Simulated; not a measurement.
# Cu2Pb2Te2, PBE: a self-consistent calculation at fixed positions

Program: an electronic-structure code (development build), plane waves with its own PAW datasets. The cell is a known structure type with other elements put in, at an estimated volume. It was generated, and needn't be a real material.

## Input

Lengths are in Å, energies in eV and positions fractional. Keys for the starting density, mixing and convergence are left out.

```yaml
crystal:
  lattice:
    - [2.152727, 3.72863, 0.0]
    - [-2.152727, 3.72863, 0.0]
    - [0.0, 0.0, 9.605218]
  atoms:
    - { symbol: Cu, position: [0.3333, 0.3334, 0.75] }
    - { symbol: Cu, position: [0.6666, 0.6667, 0.25] }
    - { symbol: Pb, position: [0.0, 0.0, 0.0] }
    - { symbol: Pb, position: [0.0, 0.0, 0.5] }
    - { symbol: Te, position: [0.3333, 0.3334, 0.25] }
    - { symbol: Te, position: [0.6666, 0.6667, 0.75] }
kpoints:
  mp_grid: { grid: [5, 5, 2], shift: [0.0, 0.0, 0.5] }
magnetization:
  spin_polarized: false
scf:
  occupations: { method: fermi_dirac, width: 0.0366 }
  lower_state_search: "off"
hamiltonian:
  pseudopotentials: { kind: paw }
  xc: pbe
basis:
  ecutwfc: 420
```

## Result

- Free energy: -51022.6525 eV per cell, -8503.7754 eV per atom (its zero depends on the PAW datasets)
- Energy extrapolated to zero smearing: -51022.6460 eV per cell
- Valence electrons: 98
- k-points at the start of the run: 9
- Spin: not polarised

Electrons near each atom are the smooth valence density's integral over a sphere (radii in Å: Cu 1.40, Pb 1.40, Te 1.40). The spheres may overlap, only waves up to 11 Å⁻¹ are summed, and the values aren't ionic charges.

| Atom | Electrons |
|---|---|
| Cu 1 | 18.64 |
| Cu 2 | 18.64 |
| Pb 3 | 11.83 |
| Pb 4 | 11.83 |
| Te 5 | 14.28 |
| Te 6 | 14.28 |

Long-wave Fourier components of the smooth valence density, as its integral over the cell times exp(-iG·r), in electrons:

| h k l | d, Å | Re | Im |
|---|---|---|---|
| 0 0 2 | 4.803 | -38.0 | 0.00 |
| 0 1 0 | 3.729 | -8.94 | 0.01 |
| 1 0 0 | 3.729 | -8.94 | -0.01 |
| 1 1 0 | 3.729 | -8.93 | 0.00 |
| 0 1 1 | 3.476 | 8.54 | 0.00 |
| 0 1 -1 | 3.476 | -8.54 | 0.00 |
| 1 0 1 | 3.476 | 8.54 | 0.00 |
| 1 0 -1 | 3.476 | -8.54 | 0.00 |
| 1 1 1 | 3.476 | -8.54 | 0.00 |
| 1 1 -1 | 3.476 | 8.54 | 0.00 |
| 0 1 2 | 2.945 | 38.3 | -0.01 |
| 0 1 -2 | 2.945 | 38.3 | -0.01 |
| 1 0 2 | 2.945 | 38.3 | 0.01 |
| 1 0 -2 | 2.945 | 38.3 | 0.01 |

This state isn't known to be the ground state.
